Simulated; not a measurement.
# In4Ni2S7, LDA: a self-consistent calculation at fixed positions

Program: an electronic-structure code (development build), plane waves with its own PAW datasets. The cell is a crystal's, with a point defect. It was generated, and needn't be a real material.

## Input

Lengths are in Å, energies in eV and positions fractional. Keys for the starting density, mixing and convergence are left out.

```yaml
crystal:
  lattice:
    - [0.021453, 5.385547, 5.211718]
    - [5.259241, -0.234441, 5.467612]
    - [4.851197, 5.233396, 0.173604]
  atoms:
    - { symbol: In, position: [0.631229, 0.625588, 0.621513] }
    - { symbol: In, position: [0.125852, 0.619256, 0.624934] }
    - { symbol: In, position: [0.628322, 0.619203, 0.124533] }
    - { symbol: In, position: [0.627987, 0.125304, 0.619771] }
    - { symbol: Ni, position: [0.004747, 0.00059, 0.996528] }
    - { symbol: Ni, position: [0.252138, 0.241842, 0.253487] }
    - { symbol: S, position: [0.385582, 0.387184, 0.379187] }
    - { symbol: S, position: [0.404442, 0.864982, 0.858843] }
    - { symbol: S, position: [0.374782, 0.388529, 0.856727] }
    - { symbol: S, position: [0.860939, 0.40471, 0.862774] }
    - { symbol: S, position: [0.848044, 0.379578, 0.383753] }
    - { symbol: S, position: [0.865126, 0.87019, 0.857582] }
    - { symbol: S, position: [0.385549, 0.839564, 0.386881] }
kpoints:
  mp_grid: { grid: [3, 3, 3], shift: [0.5, 0.5, 0.0] }
magnetization:
  spin_polarized: false
scf:
  occupations: { method: fermi_dirac, width: 0.0222 }
  lower_state_search: "off"
hamiltonian:
  pseudopotentials: { kind: paw }
  xc: lda
basis:
  ecutwfc: 420
```

## Result

- Free energy: -39463.5428 eV per cell, -3035.6571 eV per atom (its zero depends on the PAW datasets)
- Energy extrapolated to zero smearing: -39463.5270 eV per cell
- Valence electrons: 130
- k-points at the start of the run: 14
- Spin: not polarised

Electrons near each atom are the smooth valence density's integral over a sphere (radii in Å: In 1.40, Ni 1.38, S 1.32). The spheres may overlap, only waves up to 11 Å⁻¹ are summed, and the values aren't ionic charges.

| Atom | Electrons |
|---|---|
| In 1 | 11.62 |
| In 2 | 11.66 |
| In 3 | 11.74 |
| In 4 | 11.52 |
| Ni 5 | 17.12 |
| Ni 6 | 17.31 |
| S 7 | 5.39 |
| S 8 | 5.35 |
| S 9 | 5.35 |
| S 10 | 5.38 |
| S 11 | 5.36 |
| S 12 | 5.34 |
| S 13 | 5.37 |

Long-wave Fourier components of the smooth valence density, as its integral over the cell times exp(-iG·r), in electrons:

| h k l | d, Å | Re | Im |
|---|---|---|---|
| 0 1 0 | 6.395 | -4.84 | -2.69 |
| 1 1 1 | 6.029 | -4.18 | 1.61 |
| 1 0 0 | 5.980 | -4.30 | -2.36 |
| 0 0 1 | 5.748 | 1.93 | 4.10 |
| 1 0 1 | 5.415 | 0.43 | 5.12 |
| 1 1 0 | 5.239 | 0.58 | -5.76 |
| 0 1 1 | 5.022 | -0.37 | 4.32 |
| 1 -1 0 | 3.824 | 26.6 | -0.97 |
| 0 1 -1 | 3.785 | 33.6 | 0.89 |
| 1 2 1 | 3.785 | 26.5 | 1.86 |
| 2 1 1 | 3.745 | 26.5 | -0.22 |
| 1 1 2 | 3.555 | 32.7 | 0.26 |
| 1 0 -1 | 3.484 | 32.4 | -0.99 |
| 1 -1 1 | 3.341 | 26.5 | -24.2 |

This state isn't known to be the ground state.
